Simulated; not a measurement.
# MoCs2Cl6, r2SCAN: a self-consistent calculation at fixed positions

Program: an electronic-structure code (development build), plane waves with its own PAW datasets. The cell is a known structure type with other elements put in, then strained and with its atoms displaced. It was generated, and needn't be a real material.

## Input

Lengths are in Å, energies in eV and positions fractional. Keys for the starting density, mixing and convergence are left out.

```yaml
crystal:
  lattice:
    - [-0.000561, 5.178466, 5.192211]
    - [5.141333, 0.001919, 5.189731]
    - [5.134745, 5.169398, 0.008507]
  atoms:
    - { symbol: Mo, position: [0.993363, 0.007399, 0.013903] }
    - { symbol: Cs, position: [0.245639, 0.22589, 0.273603] }
    - { symbol: Cs, position: [0.77322, 0.740772, 0.732985] }
    - { symbol: Cl, position: [0.218375, 0.791616, 0.770637] }
    - { symbol: Cl, position: [0.746069, 0.217108, 0.807676] }
    - { symbol: Cl, position: [0.763274, 0.220168, 0.226215] }
    - { symbol: Cl, position: [0.255428, 0.775978, 0.195841] }
    - { symbol: Cl, position: [0.803788, 0.77227, 0.213958] }
    - { symbol: Cl, position: [0.23271, 0.241062, 0.768801] }
kpoints:
  mp_grid: { grid: [3, 3, 3], shift: [0.0, 0.0, 0.0] }
magnetization:
  spin_polarized: false
scf:
  occupations: { method: fermi_dirac }
  lower_state_search: "off"
hamiltonian:
  pseudopotentials: { kind: paw }
  xc: r2scan
basis:
  ecutwfc: 500
```

## Result

- Free energy: -22855.0409 eV per cell, -2539.4490 eV per atom (its zero depends on the PAW datasets)
- Energy extrapolated to zero smearing: -22854.8726 eV per cell
- Valence electrons: 74
- k-points at the start of the run: 14
- Spin: not polarised

Electrons near each atom are the smooth valence density's integral over a sphere (radii in Å: Mo 1.40, Cs 1.40, Cl 1.28). The spheres may overlap, only waves up to 11 Å⁻¹ are summed, and the values aren't ionic charges.

| Atom | Electrons |
|---|---|
| Mo 1 | 12.92 |
| Cs 2 | 6.68 |
| Cs 3 | 6.68 |
| Cl 4 | 6.29 |
| Cl 5 | 6.28 |
| Cl 6 | 6.36 |
| Cl 7 | 6.29 |
| Cl 8 | 6.36 |
| Cl 9 | 6.25 |

Long-wave Fourier components of the smooth valence density, as the integral over the cell of the density times exp(-iG·r), in electrons:

| h k l | d, Å | Re | Im |
|---|---|---|---|
| 1 0 0 | 5.970 | 16.6 | 0.10 |
| 1 1 1 | 5.969 | 17.5 | -1.13 |
| 0 1 0 | 5.966 | 18.2 | -0.58 |
| 0 0 1 | 5.956 | 17.7 | -0.74 |
| 1 1 0 | 5.187 | 10.9 | 1.50 |
| 1 0 1 | 5.173 | 10.9 | 0.69 |
| 0 1 1 | 5.138 | 10.9 | -1.93 |
| 2 1 1 | 3.667 | 9.17 | 1.82 |
| 0 1 -1 | 3.659 | 9.79 | 1.56 |
| 1 2 1 | 3.652 | 9.48 | 1.37 |
| 1 0 -1 | 3.648 | 8.67 | 1.89 |
| 1 -1 0 | 3.648 | 8.90 | -1.73 |
| 1 1 2 | 3.643 | 9.79 | -2.30 |
| 2 2 1 | 3.127 | 7.14 | 0.35 |

This state isn't known to be the ground state.
